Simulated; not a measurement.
# Br12Al2Bi2Cl, r2SCAN: a self-consistent calculation at fixed positions

Program: an electronic-structure code (development build), plane waves with its own PAW datasets. The cell is a crystal's, with a point defect. It was generated, and needn't be a real material.

## Input

Lengths are in Å, energies in eV and positions fractional. Keys for the starting density, mixing and convergence are left out.

```yaml
crystal:
  lattice:
    - [7.583739, 0.028645, 0.097557]
    - [-1.220259, 7.591143, -0.095097]
    - [-1.997585, -2.876177, 9.148375]
  atoms:
    - { symbol: Br, position: [0.813417, 0.626856, 0.287897] }
    - { symbol: Br, position: [0.189224, 0.37485, 0.709906] }
    - { symbol: Al, position: [0.722067, 0.315438, 0.158985] }
    - { symbol: Al, position: [0.28471, 0.680925, 0.843011] }
    - { symbol: Bi, position: [0.472531, 0.805674, 0.293606] }
    - { symbol: Bi, position: [0.522275, 0.189707, 0.704957] }
    - { symbol: Br, position: [0.292875, 0.545139, 0.364846] }
    - { symbol: Br, position: [0.71233, 0.463993, 0.639324] }
    - { symbol: Br, position: [0.417816, 0.244759, 0.048054] }
    - { symbol: Br, position: [0.582619, 0.761124, 0.946443] }
    - { symbol: Br, position: [0.823839, 0.146972, 0.303924] }
    - { symbol: Br, position: [0.176454, 0.847451, 0.69159] }
    - { symbol: Br, position: [0.860158, 0.258926, 0.960789] }
    - { symbol: Br, position: [0.137949, 0.736163, 0.032889] }
    - { symbol: Br, position: [0.69458, 0.932266, 0.585078] }
    - { symbol: Br, position: [0.294093, 0.068767, 0.409008] }
    - { symbol: Cl, position: [0.13293, 0.237015, 0.162461] }
kpoints:
  mp_grid: { grid: [3, 3, 2], shift: [0.5, 0.5, 0.0] }
magnetization:
  spin_polarized: false
scf:
  occupations: { method: fermi_dirac }
  lower_state_search: "off"
hamiltonian:
  pseudopotentials: { kind: paw }
  xc: r2scan
total_charge: -2
basis:
  ecutwfc: 500
```

## Result

- Free energy: -60504.8428 eV per cell, -3559.1084 eV per atom (its zero depends on the PAW datasets)
- Energy extrapolated to zero smearing: -60504.7534 eV per cell
- Valence electrons: 129
- k-points at the start of the run: 10
- Spin: not polarised

Electrons near each atom are the smooth valence density's integral over a sphere (radii in Å: Br 1.40, Al 1.40, Bi 1.40, Cl 1.28). The spheres may overlap, only waves up to 11 Å⁻¹ are summed, and the values aren't ionic charges.

| Atom | Electrons |
|---|---|
| Br 1 | 6.19 |
| Br 2 | 6.21 |
| Al 3 | 2.51 |
| Al 4 | 2.58 |
| Bi 5 | 12.76 |
| Bi 6 | 12.71 |
| Br 7 | 6.17 |
| Br 8 | 6.11 |
| Br 9 | 6.24 |
| Br 10 | 6.23 |
| Br 11 | 6.20 |
| Br 12 | 6.18 |
| Br 13 | 6.20 |
| Br 14 | 6.19 |
| Br 15 | 6.16 |
| Br 16 | 6.13 |
| Cl 17 | 6.37 |

Long-wave Fourier components of the smooth valence density, as its integral over the cell times exp(-iG·r), in electrons:

| h k l | d, Å | Re | Im |
|---|---|---|---|
| 0 0 1 | 9.143 | -3.56 | -5.42 |
| 1 0 0 | 7.261 | -21.8 | -5.14 |
| 0 1 0 | 7.226 | 5.66 | -5.79 |
| 0 1 -1 | 6.776 | -17.7 | -3.02 |
| 1 0 -1 | 6.524 | 11.0 | 1.80 |
| 1 -1 0 | 5.796 | -13.9 | 3.95 |
| 1 0 1 | 5.106 | 4.97 | -5.33 |
| 1 -1 1 | 5.011 | 18.3 | -2.33 |
| 0 1 1 | 4.972 | 6.92 | -3.85 |
| 1 1 -1 | 4.899 | 24.4 | -4.09 |
| 1 -1 -1 | 4.787 | -17.6 | 5.68 |
| 1 1 0 | 4.639 | -4.90 | -4.03 |
| 0 0 2 | 4.571 | -18.4 | -4.39 |
| 0 1 -2 | 4.549 | 16.5 | 2.54 |

This state isn't known to be the ground state.
